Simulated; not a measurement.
# K2Cr2S6, PBE: a self-consistent calculation at fixed positions

Program: an electronic-structure code (development build), plane waves with its own PAW datasets. The cell is a known structure type with other elements put in, at an estimated volume. It was generated, and needn't be a real material.

## Input

Lengths are in Å, energies in eV and positions fractional. Keys for the starting density, mixing and convergence are left out.

```yaml
crystal:
  lattice:
    - [6.74912926, 0.0, 0.0]
    - [-3.37456463, 5.84491823, 0.0]
    - [0.0, 0.0, 5.64371795]
  atoms:
    - { symbol: K, position: [0.3333, 0.6667, 0.75] }
    - { symbol: K, position: [0.6666, 0.3333, 0.25] }
    - { symbol: Cr, position: [0.0, 0.0, 0.0] }
    - { symbol: Cr, position: [0.0, 0.0, 0.5] }
    - { symbol: S, position: [0.16531, 0.33062, 0.25] }
    - { symbol: S, position: [0.83469, 0.16531, 0.75] }
    - { symbol: S, position: [0.66938, 0.83469, 0.25] }
    - { symbol: S, position: [0.83469, 0.66938, 0.75] }
    - { symbol: S, position: [0.16531, 0.83469, 0.25] }
    - { symbol: S, position: [0.33062, 0.16531, 0.75] }
kpoints:
  mp_grid: { grid: [3, 3, 3], shift: [0.0, 0.0, 0.0] }
magnetization:
  spin_polarized: false
scf:
  occupations: { method: fermi_dirac, width: 0.1235 }
hamiltonian:
  pseudopotentials: { kind: paw }
  xc: pbe
basis:
  ecutwfc: 420
```

## Result

- Free energy: -15249.2209 eV per cell, -1524.9221 eV per atom (its zero depends on the PAW datasets)
- Energy extrapolated to zero smearing: -15248.8930 eV per cell
- Valence electrons: 82
- k-points at the start of the run: 8
- Spin: not polarised

Electrons near each atom are the smooth valence density's integral over a sphere (radii in Å: K 1.40, Cr 1.40, S 1.32). The spheres may overlap, only waves up to 11 Å⁻¹ are summed, and the values aren't ionic charges.

| Atom | Electrons |
|---|---|
| K 1 | 7.82 |
| K 2 | 7.82 |
| Cr 3 | 13.53 |
| Cr 4 | 13.53 |
| S 5 | 5.22 |
| S 6 | 5.22 |
| S 7 | 5.22 |
| S 8 | 5.22 |
| S 9 | 5.22 |
| S 10 | 5.22 |

Long-wave Fourier components of the smooth valence density, as its integral over the cell times exp(-iG·r), in electrons:

| h k l | d, Å | Re | Im |
|---|---|---|---|
| 0 1 0 | 5.845 | 22.4 | 0.00 |
| 1 0 0 | 5.845 | 22.4 | 0.00 |
| 1 -1 0 | 5.845 | 22.4 | 0.00 |
| 0 1 1 | 4.060 | -4.36 | 0.00 |
| 0 1 -1 | 4.060 | 4.36 | 0.00 |
| 1 0 1 | 4.060 | 4.36 | 0.00 |
| 1 0 -1 | 4.060 | -4.36 | 0.00 |
| 1 -1 1 | 4.060 | -4.36 | 0.00 |
| 1 -1 -1 | 4.060 | 4.36 | 0.00 |
| 1 1 0 | 3.375 | 24.7 | 0.00 |
| 1 -2 0 | 3.375 | 24.7 | 0.00 |
| 2 -1 0 | 3.375 | 24.7 | 0.01 |
| 0 2 0 | 2.922 | 5.93 | 0.00 |
| 2 0 0 | 2.922 | 5.94 | 0.00 |

This state isn't known to be the ground state.
